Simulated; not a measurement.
# Ga4Sn2Zn10, r2SCAN: a self-consistent calculation at fixed positions

Program: an electronic-structure code (development build), plane waves with its own PAW datasets. The cell is a known structure type with other elements put in, then strained and with its atoms displaced. It was generated, and needn't be a real material.

## Input

Lengths are in Å, energies in eV and positions fractional. Keys for the starting density, mixing and convergence are left out.

```yaml
crystal:
  lattice:
    - [4.334557, -0.023317, 0.044159]
    - [2.210339, -7.677476, -0.092652]
    - [-0.089245, -0.125558, -8.580599]
  atoms:
    - { symbol: Ga, position: [0.821281, 0.414286, 0.754584] }
    - { symbol: Ga, position: [0.222593, 0.58868, 0.248972] }
    - { symbol: Ga, position: [0.992074, 0.999893, 0.987663] }
    - { symbol: Ga, position: [0.996028, 0.997399, 0.486676] }
    - { symbol: Sn, position: [0.449738, 0.110341, 0.748855] }
    - { symbol: Sn, position: [0.568338, 0.879457, 0.238189] }
    - { symbol: Zn, position: [0.179391, 0.625136, 0.877419] }
    - { symbol: Zn, position: [0.798195, 0.362654, 0.389224] }
    - { symbol: Zn, position: [0.798478, 0.379483, 0.101023] }
    - { symbol: Zn, position: [0.173488, 0.627102, 0.610665] }
    - { symbol: Zn, position: [0.36503, 0.307877, 0.985461] }
    - { symbol: Zn, position: [0.665933, 0.675025, 0.487203] }
    - { symbol: Zn, position: [0.635202, 0.699923, 0.017978] }
    - { symbol: Zn, position: [0.333489, 0.314471, 0.519735] }
    - { symbol: Zn, position: [0.603164, 0.788301, 0.763852] }
    - { symbol: Zn, position: [0.396796, 0.205684, 0.25124] }
kpoints:
  mp_grid: { grid: [4, 3, 2], shift: [0.0, 0.0, 0.0] }
magnetization:
  spin_polarized: false
scf:
  occupations: { method: fermi_dirac }
  lower_state_search: "off"
hamiltonian:
  pseudopotentials: { kind: paw }
  xc: r2scan
basis:
  ecutwfc: 500
```

## Result

- Free energy: -60490.2100 eV per cell, -3780.6381 eV per atom (its zero depends on the PAW datasets)
- Energy extrapolated to zero smearing: -60490.1064 eV per cell
- Valence electrons: 200
- k-points at the start of the run: 14
- Spin: not polarised

Electrons near each atom are the smooth valence density's integral over a sphere (radii in Å: Ga 1.40, Sn 1.40, Zn 1.40). The spheres may overlap, only waves up to 11 Å⁻¹ are summed, and the values aren't ionic charges.

| Atom | Electrons |
|---|---|
| Ga 1 | 11.83 |
| Ga 2 | 11.82 |
| Ga 3 | 11.73 |
| Ga 4 | 11.69 |
| Sn 5 | 12.41 |
| Sn 6 | 12.43 |
| Zn 7 | 11.46 |
| Zn 8 | 11.39 |
| Zn 9 | 11.40 |
| Zn 10 | 11.47 |
| Zn 11 | 11.52 |
| Zn 12 | 11.44 |
| Zn 13 | 11.65 |
| Zn 14 | 11.52 |
| Zn 15 | 11.50 |
| Zn 16 | 11.39 |

Long-wave Fourier components of the smooth valence density, as its integral over the cell times exp(-iG·r), in electrons:

| h k l | d, Å | Re | Im |
|---|---|---|---|
| 0 0 1 | 8.576 | 2.07 | 1.34 |
| 0 1 0 | 7.663 | -20.0 | 0.73 |
| 0 1 1 | 5.801 | -7.01 | 0.46 |
| 0 1 -1 | 5.632 | 10.5 | 2.73 |
| 0 0 2 | 4.288 | 4.84 | 3.22 |
| 1 1 0 | 4.183 | -13.7 | 1.71 |
| 1 0 0 | 4.158 | -15.6 | 2.15 |
| 0 2 0 | 3.832 | -12.6 | -0.50 |
| 0 1 2 | 3.791 | 0.30 | 0.55 |
| 1 0 -1 | 3.783 | -6.41 | -2.33 |
| 1 1 -1 | 3.777 | 0.84 | 2.76 |
| 1 1 1 | 3.742 | -1.04 | -5.76 |
| 1 0 1 | 3.701 | -2.34 | 6.14 |
| 0 1 -2 | 3.696 | -1.12 | -4.86 |

This state isn't known to be the ground state.
